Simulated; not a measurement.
# LaSi3Ir, HSE06: a self-consistent calculation at fixed positions

Program: an electronic-structure code (development build), plane waves with its own PAW datasets. The cell is strained, with displaced atoms. It was generated, and needn't be a real material.

## Input

Lengths are in Å, energies in eV and positions fractional. Keys for the starting density, mixing and convergence are left out.

```yaml
crystal:
  lattice:
    - [-0.012093, 4.313936, -0.001801]
    - [4.307442, -0.012093, 0.004987]
    - [2.141945, 2.152991, -4.958139]
  atoms:
    - { symbol: La, position: [0.956378, 0.97942, 0.015459] }
    - { symbol: Si, position: [0.779162, 0.229724, 0.476544] }
    - { symbol: Si, position: [0.238793, 0.706655, 0.532523] }
    - { symbol: Ir, position: [0.625748, 0.622307, 0.688284] }
    - { symbol: Si, position: [0.403892, 0.393216, 0.176935] }
kpoints:
  mp_grid: { grid: [3, 3, 2], shift: [0, 0, 0] }
magnetization:
  spin_polarized: false
scf:
  occupations: { method: fermi_dirac }
hamiltonian:
  pseudopotentials: { kind: paw }
  xc: hse06
basis:
  ecutwfc: 420
```

## Result

The hybrid ran on the mesh above. Its free energy and density were then corrected to a 5×5×4 mesh, by adding the change that a PBE run showed between the two meshes.

- Free energy: -20104.5596 eV per cell, -4020.9119 eV per atom (its zero depends on the PAW datasets)
- Valence electrons: 40
- k-points at the start of the run: 10
- Spin: not polarised

Electrons near each atom are the smooth valence density's integral over a sphere (radii in Å: La 1.40, Si 1.40, Ir 1.40). The spheres may overlap, only waves up to 11 Å⁻¹ are summed, and the values aren't ionic charges.

| Atom | Electrons |
|---|---|
| La 1 | 8.21 |
| Si 2 | 3.57 |
| Si 3 | 3.81 |
| Ir 4 | 16.51 |
| Si 5 | 3.46 |

Long-wave Fourier components of the smooth valence density, as its integral over the cell times exp(-iG·r), in electrons:

| h k l | d, Å | Re | Im |
|---|---|---|---|
| 0 0 1 | 4.960 | -1.82 | 9.99 |
| 1 0 1 | 3.957 | -0.57 | -9.54 |
| 1 0 0 | 3.955 | -4.27 | 9.33 |
| 0 1 0 | 3.954 | -4.92 | 8.16 |
| 0 1 1 | 3.948 | -0.89 | -10.6 |
| 1 -1 0 | 3.057 | 13.1 | 0.92 |
| 1 1 1 | 3.040 | 12.0 | 5.12 |
| 0 1 -1 | 2.626 | 11.3 | 3.53 |
| 1 0 2 | 2.625 | 11.4 | 0.89 |
| 1 0 -1 | 2.623 | 10.4 | 3.75 |
| 0 1 2 | 2.620 | 11.9 | 0.63 |
| 1 -1 1 | 2.605 | 1.30 | 7.11 |
| 1 -1 -1 | 2.600 | 0.95 | -6.81 |
| 1 1 0 | 2.593 | 4.15 | -6.55 |

This state isn't known to be the ground state.
